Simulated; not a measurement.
# Li4K4Se4, PBE: a self-consistent calculation at fixed positions

Program: an electronic-structure code (development build), plane waves with its own PAW datasets. The cell is a slab in vacuum. It was generated, and needn't be a real material.

## Input

Lengths are in Å, energies in eV and positions fractional. Keys for the starting density, mixing and convergence are left out.

```yaml
crystal:
  lattice:
    - [4.502235, 0.0, 0.0]
    - [-0.248779, -7.001566, 0.0]
    - [0.0, 0.0, 21.838743]
  atoms:
    - { symbol: Li, position: [0.73224, 0.981526, 0.153088] }
    - { symbol: Li, position: [0.714694, 0.00273, 0.356536] }
    - { symbol: Li, position: [0.237698, 0.990931, 0.05759] }
    - { symbol: Li, position: [0.226947, 0.997991, 0.258726] }
    - { symbol: K, position: [0.216987, 0.641716, 0.156162] }
    - { symbol: K, position: [0.187584, 0.626574, 0.35849] }
    - { symbol: K, position: [0.724404, 0.352911, 0.049003] }
    - { symbol: K, position: [0.747261, 0.30336, 0.251772] }
    - { symbol: Se, position: [0.277169, 0.216868, 0.165211] }
    - { symbol: Se, position: [0.201812, 0.197345, 0.357708] }
    - { symbol: Se, position: [0.699013, 0.794005, 0.061069] }
    - { symbol: Se, position: [0.777723, 0.801951, 0.245594] }
kpoints:
  mp_grid: { grid: [4, 3, 1], shift: [0.5, 0.0, 0.0] }
magnetization:
  spin_polarized: false
scf:
  occupations: { method: fermi_dirac }
  lower_state_search: "off"
hamiltonian:
  pseudopotentials: { kind: paw }
  xc: pbe
basis:
  ecutwfc: 420
```

## Result

- Free energy: -28858.0684 eV per cell, -2404.8390 eV per atom (its zero depends on the PAW datasets)
- Energy extrapolated to zero smearing: -28858.0683 eV per cell
- Valence electrons: 112
- k-points at the start of the run: 6
- Spin: not polarised

Electrons near each atom are the smooth valence density's integral over a sphere (radii in Å: Li 1.40, K 1.40, Se 1.40). The spheres may overlap, only waves up to 11 Å⁻¹ are summed, and the values aren't ionic charges.

| Atom | Electrons |
|---|---|
| Li 1 | 2.92 |
| Li 2 | 2.57 |
| Li 3 | 2.57 |
| Li 4 | 2.87 |
| K 5 | 7.91 |
| K 6 | 7.84 |
| K 7 | 7.83 |
| K 8 | 7.92 |
| Se 9 | 15.08 |
| Se 10 | 15.02 |
| Se 11 | 15.04 |
| Se 12 | 15.08 |

Long-wave Fourier components of the smooth valence density, as the integral over the cell of the density times exp(-iG·r), in electrons:

| h k l | d, Å | Re | Im |
|---|---|---|---|
| 0 0 1 | 21.839 | 23.4 | -82.5 |
| 0 0 2 | 10.919 | -24.2 | -15.9 |
| 0 0 3 | 7.280 | 9.00 | -10.8 |
| 0 1 0 | 7.002 | 9.80 | -1.74 |
| 0 1 1 | 6.667 | -2.95 | 1.84 |
| 0 1 -1 | 6.667 | 4.68 | 18.2 |
| 0 1 2 | 5.894 | 4.33 | 4.68 |
| 0 1 -2 | 5.894 | -13.5 | 5.64 |
| 0 0 4 | 5.460 | -9.33 | -14.1 |
| 0 1 3 | 5.046 | -0.67 | 3.40 |
| 0 1 -3 | 5.046 | 2.87 | 0.04 |
| 1 0 0 | 4.499 | 2.31 | 0.44 |
| 1 0 1 | 4.407 | -13.5 | 13.6 |
| 1 0 -1 | 4.407 | -4.66 | 22.3 |

This state isn't known to be the ground state.
